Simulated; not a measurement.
# Lu2O8Li6, a composed functional: a self-consistent calculation at fixed positions

Program: an electronic-structure code (development build), plane waves with its own PAW datasets. The cell is a known structure type with other elements put in, at an estimated volume. It was generated, and needn't be a real material.

## Input

Lengths are in Å, energies in eV and positions fractional. Keys for the starting density, mixing and convergence are left out.

```yaml
crystal:
  lattice:
    - [5.363628, 0.0, 0.0]
    - [0.0, 6.149942, 0.0]
    - [-1.838019, 0.0, 5.039229]
  atoms:
    - { symbol: Lu, position: [0.25, 0.8645, 0.0] }
    - { symbol: Lu, position: [0.75, 0.1355, 0.0] }
    - { symbol: O, position: [0.012, 0.6292, 0.749] }
    - { symbol: O, position: [0.488, 0.6292, 0.251] }
    - { symbol: O, position: [0.988, 0.3708, 0.251] }
    - { symbol: O, position: [0.512, 0.3708, 0.749] }
    - { symbol: O, position: [0.498, 0.1156, 0.227] }
    - { symbol: O, position: [0.002, 0.1156, 0.773] }
    - { symbol: O, position: [0.502, 0.8844, 0.773] }
    - { symbol: O, position: [0.998, 0.8844, 0.227] }
    - { symbol: Li, position: [0.75, 0.579, 0.0] }
    - { symbol: Li, position: [0.25, 0.421, 0.0] }
    - { symbol: Li, position: [0.75, 0.816, 0.5] }
    - { symbol: Li, position: [0.25, 0.184, 0.5] }
    - { symbol: Li, position: [0.75, 0.454, 0.5] }
    - { symbol: Li, position: [0.25, 0.546, 0.5] }
kpoints:
  mp_grid: { grid: [4, 3, 4], shift: [0.5, 0.5, 0.5] }
magnetization:
  spin_polarized: false
scf:
  occupations: { method: gaussian, width: 0.0208 }
  lower_state_search: "off"
hamiltonian:
  pseudopotentials: { kind: paw }
  xc: { exchange: r2scan, correlation: pbe }
basis:
  ecutwfc: 500
```

## Result

- Free energy: -35274.0730 eV per cell, -2204.6296 eV per atom (its zero depends on the PAW datasets)
- Energy extrapolated to zero smearing: -35274.0706 eV per cell
- Valence electrons: 116
- k-points at the start of the run: 16
- Spin: not polarised

Electrons near each atom are the smooth valence density's integral over a sphere (radii in Å: Lu 1.40, O 0.95, Li 1.40). The spheres may overlap, only waves up to 11 Å⁻¹ are summed, and the values aren't ionic charges.

| Atom | Electrons |
|---|---|
| Lu 1 | 23.53 |
| Lu 2 | 23.53 |
| O 3 | 5.69 |
| O 4 | 5.69 |
| O 5 | 5.69 |
| O 6 | 5.69 |
| O 7 | 5.64 |
| O 8 | 5.64 |
| O 9 | 5.64 |
| O 10 | 5.64 |
| Li 11 | 3.29 |
| Li 12 | 3.29 |
| Li 13 | 3.27 |
| Li 14 | 3.27 |
| Li 15 | 3.44 |
| Li 16 | 3.44 |

Long-wave Fourier components of the smooth valence density, as its integral over the cell times exp(-iG·r), in electrons:

| h k l | d, Å | Re | Im |
|---|---|---|---|
| 0 1 0 | 6.150 | 23.4 | 0.00 |
| 0 0 1 | 5.039 | 40.8 | 0.00 |
| 0 1 1 | 3.898 | 26.6 | 0.00 |
| 0 1 -1 | 3.898 | 26.6 | 0.00 |
| 1 1 0 | 3.898 | 25.5 | 0.00 |
| 1 -1 0 | 3.898 | -25.5 | 0.00 |
| 1 1 -1 | 3.576 | 30.4 | 0.00 |
| 1 -1 -1 | 3.576 | -30.4 | 0.00 |
| 0 2 0 | 3.075 | -0.65 | 0.00 |
| 1 1 1 | 2.750 | 23.8 | 0.00 |
| 1 -1 1 | 2.750 | -23.8 | 0.00 |
| 2 0 -1 | 2.645 | -28.9 | 0.00 |
| 0 2 1 | 2.625 | -2.46 | 0.00 |
| 0 2 -1 | 2.625 | -2.46 | 0.00 |

This state isn't known to be the ground state.
